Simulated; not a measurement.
# La2Bi2, a composed functional: a self-consistent calculation at fixed positions

Program: an electronic-structure code (development build), plane waves with its own PAW datasets. The cell is a crystal's, with a point defect. It was generated, and needn't be a real material.

## Input

Lengths are in Å, energies in eV and positions fractional. Keys for the starting density, mixing and convergence are left out.

```yaml
crystal:
  lattice:
    - [4.098303, -0.006035, -4.137758]
    - [-0.009834, 4.048743, -0.0038]
    - [4.050389, -0.013634, 4.089843]
  atoms:
    - { symbol: La, position: [0.991571, 0.995664, 0.993664] }
    - { symbol: Bi, position: [0.501518, 0.036971, 0.496172] }
    - { symbol: La, position: [0.997748, 0.507569, 0.505157] }
    - { symbol: Bi, position: [0.487879, 0.515379, 0.988481] }
kpoints:
  mp_grid: { grid: [3, 5, 3], shift: [0.0, 0.5, 0.5] }
magnetization:
  spin_polarized: false
scf:
  occupations: { method: fermi_dirac }
  lower_state_search: "off"
hamiltonian:
  pseudopotentials: { kind: paw }
  xc: { exchange: pbe, correlation: pbe }
basis:
  ecutwfc: 420
```

## Result

- Free energy: -37295.3380 eV per cell, -9323.8345 eV per atom (its zero depends on the PAW datasets)
- Energy extrapolated to zero smearing: -37295.2699 eV per cell
- Valence electrons: 52
- k-points at the start of the run: 23
- Spin: not polarised

Electrons near each atom are the smooth valence density's integral over a sphere (radii in Å: La 1.40, Bi 1.40). The spheres may overlap, only waves up to 11 Å⁻¹ are summed, and the values aren't ionic charges.

| Atom | Electrons |
|---|---|
| La 1 | 8.26 |
| Bi 2 | 12.81 |
| La 3 | 8.26 |
| Bi 4 | 12.81 |

Long-wave Fourier components of the smooth valence density, as its integral over the cell times exp(-iG·r), in electrons:

| h k l | d, Å | Re | Im |
|---|---|---|---|
| 1 0 0 | 5.824 | -8.56 | -0.28 |
| 0 0 1 | 5.756 | -0.03 | 1.18 |
| 1 0 -1 | 4.114 | 0.00 | -0.61 |
| 1 0 1 | 4.074 | 0.09 | -0.70 |
| 0 1 0 | 4.049 | -0.22 | -0.93 |
| 1 -1 0 | 3.328 | 0.09 | -0.59 |
| 1 1 0 | 3.321 | 0.24 | 2.44 |
| 0 1 -1 | 3.319 | -7.86 | 3.57 |
| 0 1 1 | 3.304 | -8.10 | 1.96 |
| 2 0 0 | 2.912 | 22.7 | 1.52 |
| 1 1 -1 | 2.888 | 22.1 | -2.53 |
| 1 -1 -1 | 2.883 | 22.2 | 2.53 |
| 1 -1 1 | 2.879 | 21.9 | 4.00 |
| 0 0 2 | 2.878 | 22.3 | 1.51 |

This state isn't known to be the ground state.
